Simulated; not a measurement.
# CaAs2K2, r2SCAN: a self-consistent calculation at fixed positions

Program: an electronic-structure code (development build), plane waves with its own PAW datasets. The cell is a known structure type with other elements put in, at an estimated volume. It was generated, and needn't be a real material.

## Input

Lengths are in Å, energies in eV and positions fractional. Keys for the starting density, mixing and convergence are left out.

```yaml
crystal:
  lattice:
    - [5.04009, 0.0, 0.0]
    - [-2.520045, 4.364848, 0.0]
    - [0.0, 0.0, 8.198258]
  atoms:
    - { symbol: Ca, position: [0.0, 0.0, 0.0] }
    - { symbol: As, position: [0.3333, 0.6667, 0.6315] }
    - { symbol: As, position: [0.6667, 0.3333, 0.3685] }
    - { symbol: K, position: [0.3333, 0.6667, 0.246] }
    - { symbol: K, position: [0.6667, 0.3333, 0.754] }
kpoints:
  mp_grid: { grid: [4, 4, 3], shift: [0.0, 0.0, 0.0] }
magnetization:
  spin_polarized: false
scf:
  occupations: { method: fermi_dirac }
  lower_state_search: "off"
hamiltonian:
  pseudopotentials: { kind: paw }
  xc: r2scan
basis:
  ecutwfc: 500
```

## Result

- Free energy: -14633.5621 eV per cell, -2926.7124 eV per atom (its zero depends on the PAW datasets)
- Energy extrapolated to zero smearing: -14633.4785 eV per cell
- Valence electrons: 58
- k-points at the start of the run: 17
- Spin: not polarised

Electrons near each atom are the smooth valence density's integral over a sphere (radii in Å: Ca 1.40, As 1.40, K 1.40). The spheres may overlap, only waves up to 11 Å⁻¹ are summed, and the values aren't ionic charges.

| Atom | Electrons |
|---|---|
| Ca 1 | 8.24 |
| As 2 | 13.70 |
| As 3 | 13.70 |
| K 4 | 7.93 |
| K 5 | 7.93 |

Long-wave Fourier components of the smooth valence density, as its integral over the cell times exp(-iG·r), in electrons:

| h k l | d, Å | Re | Im |
|---|---|---|---|
| 0 0 1 | 8.198 | -10.1 | 0.00 |
| 0 1 0 | 4.365 | -11.8 | 0.00 |
| 1 0 0 | 4.365 | -11.8 | 0.00 |
| 1 -1 0 | 4.365 | -11.8 | 0.00 |
| 0 0 2 | 4.099 | -7.85 | 0.00 |
| 0 1 1 | 3.853 | 9.75 | 0.00 |
| 0 1 -1 | 3.853 | 18.4 | 0.00 |
| 1 0 1 | 3.853 | 18.4 | 0.00 |
| 1 0 -1 | 3.853 | 9.75 | 0.00 |
| 1 -1 1 | 3.853 | 9.76 | 0.00 |
| 1 -1 -1 | 3.853 | 18.4 | 0.00 |
| 0 1 2 | 2.988 | 28.9 | 0.00 |
| 0 1 -2 | 2.988 | -6.15 | 0.00 |
| 1 0 2 | 2.988 | -6.15 | 0.00 |

This state isn't known to be the ground state.
